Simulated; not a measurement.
# Sb2Te2Se, r2SCAN: a self-consistent calculation at fixed positions

Program: an electronic-structure code (development build), plane waves with its own PAW datasets. The cell is strained, with displaced atoms. It was generated, and needn't be a real material.

## Input

Lengths are in Å, energies in eV and positions fractional. Keys for the starting density, mixing and convergence are left out.

```yaml
crystal:
  lattice:
    - [2.167478, 3.721568, -0.002]
    - [-2.137954, 3.704522, -0.003591]
    - [-0.006049, -2.483055, 10.25479]
  atoms:
    - { symbol: Sb, position: [0.384303, 0.397597, 0.186617] }
    - { symbol: Sb, position: [0.623708, 0.57338, 0.806594] }
    - { symbol: Te, position: [0.785843, 0.738582, 0.3533] }
    - { symbol: Te, position: [0.217331, 0.210089, 0.645089] }
    - { symbol: Se, position: [0.003168, 0.002042, 0.996235] }
kpoints:
  mp_grid: { grid: [5, 5, 2], shift: [0.0, 0.5, 0.5] }
magnetization:
  spin_polarized: false
scf:
  occupations: { method: fermi_dirac, width: 0.0104 }
  lower_state_search: "off"
hamiltonian:
  pseudopotentials: { kind: paw }
  xc: r2scan
basis:
  ecutwfc: 500
```

## Result

- Free energy: -32466.7330 eV per cell, -6493.3466 eV per atom (its zero depends on the PAW datasets)
- Energy extrapolated to zero smearing: -32466.7330 eV per cell
- Valence electrons: 78
- k-points at the start of the run: 25
- Spin: not polarised

Electrons near each atom are the smooth valence density's integral over a sphere (radii in Å: Sb 1.40, Te 1.40, Se 1.40). The spheres may overlap, only waves up to 11 Å⁻¹ are summed, and the values aren't ionic charges.

| Atom | Electrons |
|---|---|
| Sb 1 | 12.83 |
| Sb 2 | 12.84 |
| Te 3 | 14.04 |
| Te 4 | 14.05 |
| Se 5 | 14.87 |

Long-wave Fourier components of the smooth valence density, as the integral over the cell of the density times exp(-iG·r), in electrons:

| h k l | d, Å | Re | Im |
|---|---|---|---|
| 0 0 1 | 10.253 | 7.40 | 0.49 |
| 0 0 2 | 5.127 | -10.4 | -0.15 |
| 1 0 0 | 3.710 | 2.01 | 0.08 |
| 1 1 -1 | 3.687 | 3.33 | -0.33 |
| 0 1 0 | 3.684 | -3.09 | -1.43 |
| 1 0 -1 | 3.632 | -0.20 | -0.57 |
| 0 1 -1 | 3.609 | -2.42 | -3.03 |
| 1 1 0 | 3.608 | -3.06 | -3.15 |
| 0 0 3 | 3.418 | 13.5 | 0.01 |
| 1 0 1 | 3.361 | 7.63 | 0.05 |
| 1 1 -2 | 3.346 | 6.25 | 0.24 |
| 0 1 1 | 3.341 | 11.3 | 0.91 |
| 1 0 -2 | 3.194 | 47.3 | -2.36 |
| 0 1 -2 | 3.180 | 47.5 | 2.97 |

This state isn't known to be the ground state.
